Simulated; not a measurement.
# CH4, PBEsol: a self-consistent calculation at fixed positions

Program: an electronic-structure code (development build), plane waves with its own PAW datasets. The system is an isolated atom, molecule or cluster in a periodic box.

## Input

Lengths are in Å, energies in eV and positions fractional. Keys for the starting density, mixing and convergence are left out.

```yaml
crystal:
  lattice:
    - [9.749203, 0.0, 0.0]
    - [0.0, 9.542105, 0.0]
    - [0.0, 0.0, 9.516923]
  atoms:
    - { symbol: C, position: [0.516880143, 0.519787578, 0.471571254] }
    - { symbol: H, position: [0.593842202, 0.585027085, 0.416070934] }
    - { symbol: H, position: [0.550282845, 0.414972915, 0.477381305] }
    - { symbol: H, position: [0.53173235, 0.555191823, 0.583929066] }
    - { symbol: H, position: [0.406157798, 0.543786544, 0.44670916] }
kpoints:
  mp_grid: { grid: [1, 1, 1], shift: [0.0, 0.0, 0.0] }
magnetization:
  spin_polarized: false
scf:
  occupations: { method: fermi_dirac }
  lower_state_search: "off"
hamiltonian:
  pseudopotentials: { kind: paw }
  xc: pbesol
basis:
  ecutwfc: 420
```

## Result

- Free energy: -310.2001 eV per cell, -62.0400 eV per atom (its zero depends on the PAW datasets)
- Energy extrapolated to zero smearing: -310.2001 eV per cell
- Valence electrons: 8
- k-points at the start of the run: 1
- Spin: not polarised

Electrons near each atom are the smooth valence density's integral over a sphere (radii in Å: C 1.06, H 0.66). The spheres may overlap, only waves up to 11 Å⁻¹ are summed, and the values aren't ionic charges.

| Atom | Electrons |
|---|---|
| C 1 | 4.53 |
| H 2 | 0.84 |
| H 3 | 0.91 |
| H 4 | 0.82 |
| H 5 | 0.81 |

Long-wave Fourier components of the smooth valence density, as its integral over the cell times exp(-iG·r), in electrons:

| h k l | d, Å | Re | Im |
|---|---|---|---|
| 1 0 0 | 9.749 | -7.25 | 0.88 |
| 0 1 0 | 9.542 | -7.24 | 1.05 |
| 0 0 1 | 9.517 | -7.23 | -1.13 |
| 1 1 0 | 6.819 | 6.48 | -1.65 |
| 1 -1 0 | 6.819 | 6.67 | 0.16 |
| 1 0 1 | 6.810 | 6.67 | 0.19 |
| 1 0 -1 | 6.810 | 6.45 | -1.73 |
| 0 1 1 | 6.738 | 6.72 | 0.12 |
| 0 1 -1 | 6.738 | 6.39 | -1.90 |
| 1 1 1 | 5.543 | -6.10 | 0.59 |
| 1 1 -1 | 5.543 | -5.71 | 2.25 |
| 1 -1 1 | 5.543 | -5.99 | -1.01 |
| 1 -1 -1 | 5.543 | -6.07 | 0.79 |
| 2 0 0 | 4.875 | 5.39 | -1.49 |

This state isn't known to be the ground state.
